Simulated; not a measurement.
# O8Be6Sr2, r2SCAN: a self-consistent calculation at fixed positions

Program: an electronic-structure code (development build), plane waves with its own PAW datasets. The cell is strained, with displaced atoms. It was generated, and needn't be a real material.

## Input

Lengths are in Å, energies in eV and positions fractional. Keys for the starting density, mixing and convergence are left out.

```yaml
crystal:
  lattice:
    - [4.778157, -0.00645, 0.035146]
    - [-2.394664, 3.943429, 0.003262]
    - [0.068287, 0.046744, 9.076029]
  atoms:
    - { symbol: O, position: [0.687205, 0.358653, 0.255131] }
    - { symbol: O, position: [0.337037, 0.67858, 0.746366] }
    - { symbol: Be, position: [0.999167, 0.006909, 0.002739] }
    - { symbol: Be, position: [0.978416, 0.989458, 0.495153] }
    - { symbol: O, position: [0.707084, 0.024272, 0.995879] }
    - { symbol: O, position: [0.301765, 0.302199, 0.49876] }
    - { symbol: O, position: [0.006215, 0.669696, 0.998166] }
    - { symbol: O, position: [0.685449, 0.997679, 0.503086] }
    - { symbol: O, position: [0.329446, 0.299505, 0.016989] }
    - { symbol: O, position: [0.962149, 0.635258, 0.499899] }
    - { symbol: Sr, position: [0.353774, 0.683378, 0.25552] }
    - { symbol: Sr, position: [0.650631, 0.341869, 0.74482] }
    - { symbol: Be, position: [0.339689, 0.67527, 0.563079] }
    - { symbol: Be, position: [0.313545, 0.682437, 0.929565] }
    - { symbol: Be, position: [0.693674, 0.360215, 0.075684] }
    - { symbol: Be, position: [0.667807, 0.309779, 0.439266] }
kpoints:
  mp_grid: { grid: [5, 5, 2], shift: [0.5, 0.0, 0.0] }
magnetization:
  spin_polarized: false
scf:
  occupations: { method: fermi_dirac }
  lower_state_search: "off"
hamiltonian:
  pseudopotentials: { kind: paw }
  xc: r2scan
basis:
  ecutwfc: 500
```

## Result

- Free energy: -12243.9448 eV per cell, -765.2466 eV per atom (its zero depends on the PAW datasets)
- Energy extrapolated to zero smearing: -12243.9448 eV per cell
- Valence electrons: 80
- k-points at the start of the run: 26
- Spin: not polarised

Electrons near each atom are the smooth valence density's integral over a sphere (radii in Å: O 0.95, Be 1.31, Sr 1.40). The spheres may overlap, only waves up to 11 Å⁻¹ are summed, and the values aren't ionic charges.

| Atom | Electrons |
|---|---|
| O 1 | 5.79 |
| O 2 | 5.78 |
| Be 3 | 5.59 |
| Be 4 | 5.54 |
| O 5 | 5.89 |
| O 6 | 5.89 |
| O 7 | 5.96 |
| O 8 | 6.00 |
| O 9 | 5.87 |
| O 10 | 5.91 |
| Sr 11 | 8.02 |
| Sr 12 | 8.03 |
| Be 13 | 3.74 |
| Be 14 | 3.58 |
| Be 15 | 4.25 |
| Be 16 | 4.54 |

Long-wave Fourier components of the smooth valence density, as the integral over the cell of the density times exp(-iG·r), in electrons:

| h k l | d, Å | Re | Im |
|---|---|---|---|
| 0 0 1 | 9.075 | -1.00 | -0.46 |
| 0 0 2 | 4.537 | 13.2 | -0.80 |
| 1 -1 0 | 4.091 | -9.93 | -1.01 |
| 1 0 0 | 4.080 | -9.40 | 2.01 |
| 0 1 0 | 3.940 | -10.3 | -1.01 |
| 1 0 1 | 3.747 | 0.88 | -1.34 |
| 1 -1 1 | 3.740 | 0.04 | -1.40 |
| 1 -1 -1 | 3.719 | -0.46 | -0.53 |
| 1 0 -1 | 3.696 | 0.24 | -0.61 |
| 0 1 1 | 3.628 | 0.84 | 0.45 |
| 0 1 -1 | 3.600 | 1.55 | -0.83 |
| 1 0 2 | 3.062 | 12.2 | 1.53 |
| 1 -1 2 | 3.049 | 9.68 | -1.04 |
| 1 -1 -2 | 3.027 | 10.3 | 1.26 |

This state isn't known to be the ground state.
